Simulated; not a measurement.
# VO3Sr, PBE: a self-consistent calculation at fixed positions

Program: an electronic-structure code (development build), plane waves with its own PAW datasets. The cell is a known structure type with other elements put in, at an estimated volume. It was generated, and needn't be a real material.

## Input

Lengths are in Å, energies in eV and positions fractional. Keys for the starting density, mixing and convergence are left out.

```yaml
crystal:
  lattice:
    - [3.98331733, 0.0, 0.0]
    - [0.0, 3.98331733, 0.0]
    - [0.0, 0.0, 3.98331733]
  atoms:
    - { symbol: V, position: [0.0, 0.0, 0.0], spin: 1.0 }
    - { symbol: O, position: [0.5, 0.0, 0.0] }
    - { symbol: O, position: [0.0, 0.5, 0.0] }
    - { symbol: O, position: [0.0, 0.0, 0.5] }
    - { symbol: Sr, position: [0.5, 0.5, 0.5] }
kpoints:
  mp_grid: { grid: [5, 5, 5], shift: [0.0, 0.0, 0.0] }
magnetization:
  spin_polarized: true
scf:
  occupations: { method: fermi_dirac }
hamiltonian:
  pseudopotentials: { kind: paw }
  xc: pbe
basis:
  ecutwfc: 420
```

## Result

- Free energy: -8165.0110 eV per cell, -1633.0022 eV per atom (its zero depends on the PAW datasets)
- Energy extrapolated to zero smearing: -8164.9847 eV per cell
- Valence electrons: 41
- k-points at the start of the run: 10
- Spin: collinear
- Total spin moment of the cell: about 0.8 μB

Electrons near each atom are the smooth valence density's integral over a sphere (radii in Å: V 1.40, O 0.95, Sr 1.40). The spheres may overlap, only waves up to 11 Å⁻¹ are summed, and the values aren't ionic charges. The spin moments are the program's own, from other spheres that don't overlap.

| Atom | Electrons | Spin moment, μB |
|---|---|---|
| V 1 | 12.86 | 0.65 |
| O 2 | 5.66 | -0.01 |
| O 3 | 5.66 | -0.01 |
| O 4 | 5.66 | -0.01 |
| Sr 5 | 8.01 | 0.00 |

Long-wave Fourier components of the smooth valence density, as its integral over the cell times exp(-iG·r), in electrons:

| h k l | d, Å | Re | Im |
|---|---|---|---|
| 0 0 1 | 3.983 | 8.70 | 0.00 |
| 0 1 0 | 3.983 | 8.70 | 0.00 |
| 1 0 0 | 3.983 | 8.70 | 0.00 |
| 0 1 1 | 2.817 | 7.76 | 0.00 |
| 0 1 -1 | 2.817 | 7.76 | 0.00 |
| 1 0 1 | 2.817 | 7.76 | 0.00 |
| 1 0 -1 | 2.817 | 7.76 | 0.00 |
| 1 1 0 | 2.817 | 7.76 | 0.00 |
| 1 -1 0 | 2.817 | 7.76 | 0.00 |
| 1 1 1 | 2.300 | -7.34 | 0.00 |
| 1 1 -1 | 2.300 | -7.34 | 0.00 |
| 1 -1 1 | 2.300 | -7.34 | 0.00 |
| 1 -1 -1 | 2.300 | -7.34 | 0.00 |
| 0 0 2 | 1.992 | 16.8 | 0.00 |

This state isn't known to be the ground state.
